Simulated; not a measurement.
# Se2NaZn2, r2SCAN: a self-consistent calculation at fixed positions

Program: an electronic-structure code (development build), plane waves with its own PAW datasets. The cell is a known structure type with other elements put in, then strained and with its atoms displaced. It was generated, and needn't be a real material.

## Input

Lengths are in Å, energies in eV and positions fractional. Keys for the starting density, mixing and convergence are left out.

```yaml
crystal:
  lattice:
    - [0.006836, 3.829675, -0.004672]
    - [3.776116, 0.006836, -0.03744]
    - [1.955936, 1.926299, -6.564336]
  atoms:
    - { symbol: Se, position: [0.311629, 0.473562, 0.251141] }
    - { symbol: Se, position: [0.622106, 0.654064, 0.739628] }
    - { symbol: Na, position: [0.98549, 0.994604, 0.011475] }
    - { symbol: Zn, position: [0.746068, 0.278877, 0.51549] }
    - { symbol: Zn, position: [0.253959, 0.765951, 0.495611] }
kpoints:
  mp_grid: { grid: [5, 5, 3], shift: [0.5, 0.5, 0.5] }
magnetization:
  spin_polarized: false
scf:
  occupations: { method: fermi_dirac }
  lower_state_search: "off"
hamiltonian:
  pseudopotentials: { kind: paw }
  xc: r2scan
basis:
  ecutwfc: 500
```

## Result

- Free energy: -19097.9246 eV per cell, -3819.5849 eV per atom (its zero depends on the PAW datasets)
- Energy extrapolated to zero smearing: -19097.8879 eV per cell
- Valence electrons: 65
- k-points at the start of the run: 38
- Spin: not polarised

Electrons near each atom are the smooth valence density's integral over a sphere (radii in Å: Se 1.40, Na 1.40, Zn 1.40). The spheres may overlap, only waves up to 11 Å⁻¹ are summed, and the values aren't ionic charges.

| Atom | Electrons |
|---|---|
| Se 1 | 15.25 |
| Se 2 | 15.26 |
| Na 3 | 8.29 |
| Zn 4 | 11.61 |
| Zn 5 | 11.61 |

Long-wave Fourier components of the smooth valence density, as its integral over the cell times exp(-iG·r), in electrons:

| h k l | d, Å | Re | Im |
|---|---|---|---|
| 0 0 1 | 6.542 | -14.7 | 0.11 |
| 1 0 1 | 3.678 | -12.8 | -4.48 |
| 1 0 0 | 3.673 | -6.80 | -2.23 |
| 0 1 1 | 3.647 | -2.51 | 3.94 |
| 0 1 0 | 3.609 | -12.5 | 8.35 |
| 0 0 2 | 3.271 | 1.33 | -3.56 |
| 0 1 2 | 2.883 | 21.5 | -6.47 |
| 1 0 2 | 2.881 | 20.8 | 3.00 |
| 1 0 -1 | 2.874 | 25.6 | 4.32 |
| 0 1 -1 | 2.827 | 16.9 | -4.23 |
| 1 1 1 | 2.693 | 10.7 | -0.20 |
| 1 -1 0 | 2.684 | 5.83 | 8.71 |
| 1 1 2 | 2.505 | 18.8 | -2.98 |
| 1 -1 -1 | 2.494 | 13.9 | -1.13 |

This state isn't known to be the ground state.
